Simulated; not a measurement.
# Sn3S4F2P, a composed functional: a self-consistent calculation at fixed positions

Program: an electronic-structure code (development build), plane waves with its own PAW datasets. The cell is a crystal's, with a point defect. It was generated, and needn't be a real material.

## Input

Lengths are in Å, energies in eV and positions fractional. Keys for the starting density, mixing and convergence are left out.

```yaml
crystal:
  lattice:
    - [6.690394, 4.014816, 1.749326]
    - [-6.473019, 3.652031, 1.719254]
    - [-0.205493, -7.726802, 1.865679]
  atoms:
    - { symbol: Sn, position: [0.635634, 0.621398, 0.255904] }
    - { symbol: Sn, position: [0.284464, 0.653803, 0.63653] }
    - { symbol: Sn, position: [0.621432, 0.265709, 0.617664] }
    - { symbol: S, position: [0.184053, 0.166492, 0.973069] }
    - { symbol: S, position: [0.983241, 0.181857, 0.187741] }
    - { symbol: S, position: [0.19826, 0.981166, 0.174213] }
    - { symbol: F, position: [0.842561, 0.384767, 0.498338] }
    - { symbol: F, position: [0.47361, 0.82396, 0.362531] }
    - { symbol: S, position: [0.660099, 0.667404, 0.654812] }
    - { symbol: P, position: [0.017223, 0.017749, 0.019035] }
kpoints:
  mp_grid: { grid: [4, 4, 4], shift: [0.0, 0.0, 0.5] }
magnetization:
  spin_polarized: false
scf:
  occupations: { method: fermi_dirac }
  lower_state_search: "off"
hamiltonian:
  pseudopotentials: { kind: paw }
  xc: { exchange: { slater: 0.69, rpbe: 0.31 }, correlation: pbesol }
basis:
  ecutwfc: 420
```

## Result

- Free energy: -23484.6242 eV per cell, -2348.4624 eV per atom (its zero depends on the PAW datasets)
- Energy extrapolated to zero smearing: -23484.5698 eV per cell
- Valence electrons: 85
- k-points at the start of the run: 32
- Spin: not polarised

Electrons near each atom are the smooth valence density's integral over a sphere (radii in Å: Sn 1.40, S 1.32, F 0.96, P 1.39). The spheres may overlap, only waves up to 11 Å⁻¹ are summed, and the values aren't ionic charges.

| Atom | Electrons |
|---|---|
| Sn 1 | 11.96 |
| Sn 2 | 11.97 |
| Sn 3 | 12.07 |
| S 4 | 6.13 |
| S 5 | 6.05 |
| S 6 | 6.20 |
| F 7 | 6.59 |
| F 8 | 6.58 |
| S 9 | 5.61 |
| P 10 | 8.53 |

Long-wave Fourier components of the smooth valence density, as its integral over the cell times exp(-iG·r), in electrons:

| h k l | d, Å | Re | Im |
|---|---|---|---|
| 1 0 -1 | 6.807 | 14.4 | -9.81 |
| 1 -1 0 | 6.574 | 2.53 | 1.53 |
| 0 1 -1 | 6.489 | 12.9 | 2.01 |
| 0 0 1 | 4.884 | -17.3 | -4.32 |
| 1 0 0 | 4.841 | -11.6 | 4.98 |
| 0 1 0 | 4.783 | -7.48 | 3.33 |
| 1 -1 -1 | 3.955 | 19.2 | 13.1 |
| 2 -1 -1 | 3.902 | -9.13 | -16.3 |
| 1 -1 1 | 3.887 | 24.1 | -15.6 |
| 1 1 -1 | 3.873 | 15.7 | -9.60 |
| 1 1 -2 | 3.848 | -9.69 | 26.6 |
| 1 -2 1 | 3.722 | -12.5 | 24.8 |
| 1 0 -2 | 3.443 | 11.9 | -3.01 |
| 2 0 -2 | 3.403 | 8.59 | -1.14 |

This state isn't known to be the ground state.
